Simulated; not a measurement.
# O6PtNa2H6PbNCa3, PBE: a self-consistent calculation at fixed positions

Program: an electronic-structure code (development build), plane waves with its own PAW datasets. The cell is a stack of two films. It was generated, and needn't be a real material.

## Input

Lengths are in Å, energies in eV and positions fractional. Keys for the starting density, mixing and convergence are left out.

```yaml
crystal:
  lattice:
    - [5.515754, 0.066431, -0.094868]
    - [0.059804, 4.843915, 0.019239]
    - [-0.181606, 0.04091, 10.824835]
  atoms:
    - { symbol: O, position: [0.402401, 0.891402, 0.199143] }
    - { symbol: O, position: [0.797585, 0.880439, 0.034927] }
    - { symbol: O, position: [0.888989, 0.90174, 0.429943] }
    - { symbol: O, position: [0.1509, 0.394142, 0.404337] }
    - { symbol: O, position: [0.249413, 0.36849, 0.06194] }
    - { symbol: O, position: [0.691722, 0.37498, 0.185377] }
    - { symbol: Pt, position: [0.530143, 0.633877, 0.047301] }
    - { symbol: Na, position: [0.02968, 0.637509, 0.220377] }
    - { symbol: Na, position: [0.525062, 0.63934, 0.384978] }
    - { symbol: H, position: [0.492023, 0.034478, 0.225171] }
    - { symbol: H, position: [0.315896, 0.042885, 0.498099] }
    - { symbol: H, position: [0.772331, 0.018743, 0.456401] }
    - { symbol: H, position: [0.059656, 0.220587, 0.397117] }
    - { symbol: H, position: [0.273638, 0.228288, 0.124435] }
    - { symbol: H, position: [0.786111, 0.230534, 0.137401] }
    - { symbol: Pb, position: [0.00109, 0.421411, 0.660298] }
    - { symbol: "N", position: [0.502849, 0.93489, 0.88254] }
    - { symbol: Ca, position: [0.002737, 0.429734, 0.886827] }
    - { symbol: Ca, position: [0.502742, 0.407141, 0.659088] }
    - { symbol: Ca, position: [0.992846, 0.907717, 0.666847] }
kpoints:
  mp_grid: { grid: [3, 4, 2], shift: [0.5, 0.0, 0.5] }
magnetization:
  spin_polarized: false
scf:
  occupations: { method: fermi_dirac }
  lower_state_search: "off"
hamiltonian:
  pseudopotentials: { kind: paw }
  xc: pbe
basis:
  ecutwfc: 420
```

## Result

- Free energy: -36725.6797 eV per cell, -1836.2840 eV per atom (its zero depends on the PAW datasets)
- Energy extrapolated to zero smearing: -36725.4789 eV per cell
- Valence electrons: 127
- k-points at the start of the run: 12
- Spin: not polarised

Electrons near each atom are the smooth valence density's integral over a sphere (radii in Å: O 0.95, Pt 1.40, Na 1.40, H 0.66, Pb 1.40, N 1.02, Ca 1.40). The spheres may overlap, only waves up to 11 Å⁻¹ are summed, and the values aren't ionic charges.

| Atom | Electrons |
|---|---|
| O 1 | 5.84 |
| O 2 | 5.50 |
| O 3 | 5.81 |
| O 4 | 5.68 |
| O 5 | 5.86 |
| O 6 | 5.75 |
| Pt 7 | 17.05 |
| Na 8 | 8.35 |
| Na 9 | 8.28 |
| H 10 | 1.25 |
| H 11 | 0.52 |
| H 12 | 1.27 |
| H 13 | 1.00 |
| H 14 | 1.07 |
| H 15 | 0.94 |
| Pb 16 | 12.67 |
| N 17 | 4.26 |
| Ca 18 | 8.60 |
| Ca 19 | 8.53 |
| Ca 20 | 8.95 |

Long-wave Fourier components of the smooth valence density, as its integral over the cell times exp(-iG·r), in electrons:

| h k l | d, Å | Re | Im |
|---|---|---|---|
| 0 0 1 | 10.820 | 9.39 | -6.37 |
| 1 0 0 | 5.512 | 2.52 | 3.26 |
| 0 0 2 | 5.410 | 2.72 | -20.1 |
| 1 0 -1 | 4.981 | -16.8 | -12.5 |
| 1 0 1 | 4.845 | -17.3 | 18.3 |
| 0 1 0 | 4.843 | -28.4 | 12.5 |
| 0 1 1 | 4.434 | 9.51 | 8.54 |
| 0 1 -1 | 4.406 | -19.2 | 6.38 |
| 1 0 -2 | 3.929 | -13.6 | 1.82 |
| 1 0 2 | 3.797 | -10.5 | 4.66 |
| 1 1 0 | 3.683 | -7.71 | -5.05 |
| 0 1 2 | 3.623 | -1.35 | 12.9 |
| 0 0 3 | 3.607 | 19.1 | -13.2 |
| 1 -1 0 | 3.595 | 9.04 | 16.6 |

This state isn't known to be the ground state.
